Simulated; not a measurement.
# F4C4H4Hg4, a composed functional: a self-consistent calculation at fixed positions

Program: an electronic-structure code (development build), plane waves with its own PAW datasets. The cell is a known structure type with other elements put in, then strained and with its atoms displaced. It was generated, and needn't be a real material.

## Input

Lengths are in Å, energies in eV and positions fractional. Keys for the starting density, mixing and convergence are left out.

```yaml
crystal:
  lattice:
    - [5.083144, -0.115691, 0.071323]
    - [-0.137999, 5.976512, 0.026347]
    - [0.098542, 0.030518, 6.757049]
  atoms:
    - { symbol: F, position: [0.525433, 0.094932, 0.121342] }
    - { symbol: F, position: [0.974426, 0.923813, 0.629879] }
    - { symbol: F, position: [0.024308, 0.396406, 0.883637] }
    - { symbol: F, position: [0.492755, 0.577109, 0.380059] }
    - { symbol: C, position: [0.408118, 0.125094, 0.636147] }
    - { symbol: C, position: [0.09267, 0.89656, 0.141414] }
    - { symbol: C, position: [0.901966, 0.392355, 0.401871] }
    - { symbol: C, position: [0.584562, 0.616643, 0.871924] }
    - { symbol: H, position: [0.357472, 0.005472, 0.128313] }
    - { symbol: H, position: [0.136695, 0.997836, 0.62657] }
    - { symbol: H, position: [0.86333, 0.494531, 0.860187] }
    - { symbol: H, position: [0.640729, 0.501118, 0.36172] }
    - { symbol: Hg, position: [0.263811, 0.51109, 0.599865] }
    - { symbol: Hg, position: [0.258664, 0.492791, 0.122853] }
    - { symbol: Hg, position: [0.758324, 0.007157, 0.394844] }
    - { symbol: Hg, position: [0.756999, 0.011515, 0.886307] }
kpoints:
  mp_grid: { grid: [4, 3, 3], shift: [0.0, 0.0, 0.5] }
magnetization:
  spin_polarized: false
scf:
  occupations: { method: fermi_dirac }
  lower_state_search: "off"
hamiltonian:
  pseudopotentials: { kind: paw }
  xc: { exchange: { pbe: 0.4, rpbe: 0.6 }, correlation: vwn5 }
basis:
  ecutwfc: 420
```

## Result

- Free energy: -60008.8353 eV per cell, -3750.5522 eV per atom (its zero depends on the PAW datasets)
- Energy extrapolated to zero smearing: -60008.7150 eV per cell
- Valence electrons: 128
- k-points at the start of the run: 19
- Spin: not polarised

Electrons near each atom are the smooth valence density's integral over a sphere (radii in Å: F 0.96, C 1.06, H 0.66, Hg 1.40). The spheres may overlap, only waves up to 11 Å⁻¹ are summed, and the values aren't ionic charges.

| Atom | Electrons |
|---|---|
| F 1 | 6.93 |
| F 2 | 7.00 |
| F 3 | 6.87 |
| F 4 | 7.06 |
| C 5 | 3.29 |
| C 6 | 3.30 |
| C 7 | 3.34 |
| C 8 | 3.29 |
| H 9 | 1.08 |
| H 10 | 1.26 |
| H 11 | 0.88 |
| H 12 | 1.32 |
| Hg 13 | 18.83 |
| Hg 14 | 18.63 |
| Hg 15 | 18.68 |
| Hg 16 | 18.67 |

Long-wave Fourier components of the smooth valence density, as its integral over the cell times exp(-iG·r), in electrons:

| h k l | d, Å | Re | Im |
|---|---|---|---|
| 0 0 1 | 6.755 | -2.41 | -0.65 |
| 0 1 0 | 5.972 | 0.14 | -3.46 |
| 1 0 0 | 5.077 | -0.91 | 0.79 |
| 0 1 1 | 4.496 | 1.32 | -2.57 |
| 0 1 -1 | 4.452 | 1.98 | -8.02 |
| 1 0 1 | 4.116 | -1.93 | 10.5 |
| 1 0 -1 | 4.003 | 2.21 | -10.4 |
| 1 -1 0 | 3.959 | 2.94 | 55.8 |
| 1 1 0 | 3.783 | 6.18 | 53.7 |
| 1 -1 1 | 3.440 | -10.3 | 1.62 |
| 1 -1 -1 | 3.392 | -9.17 | -3.57 |
| 0 0 2 | 3.377 | 10.3 | -0.03 |
| 1 1 1 | 3.341 | -10.1 | -3.51 |
| 1 1 -1 | 3.262 | -13.0 | 0.93 |

This state isn't known to be the ground state.
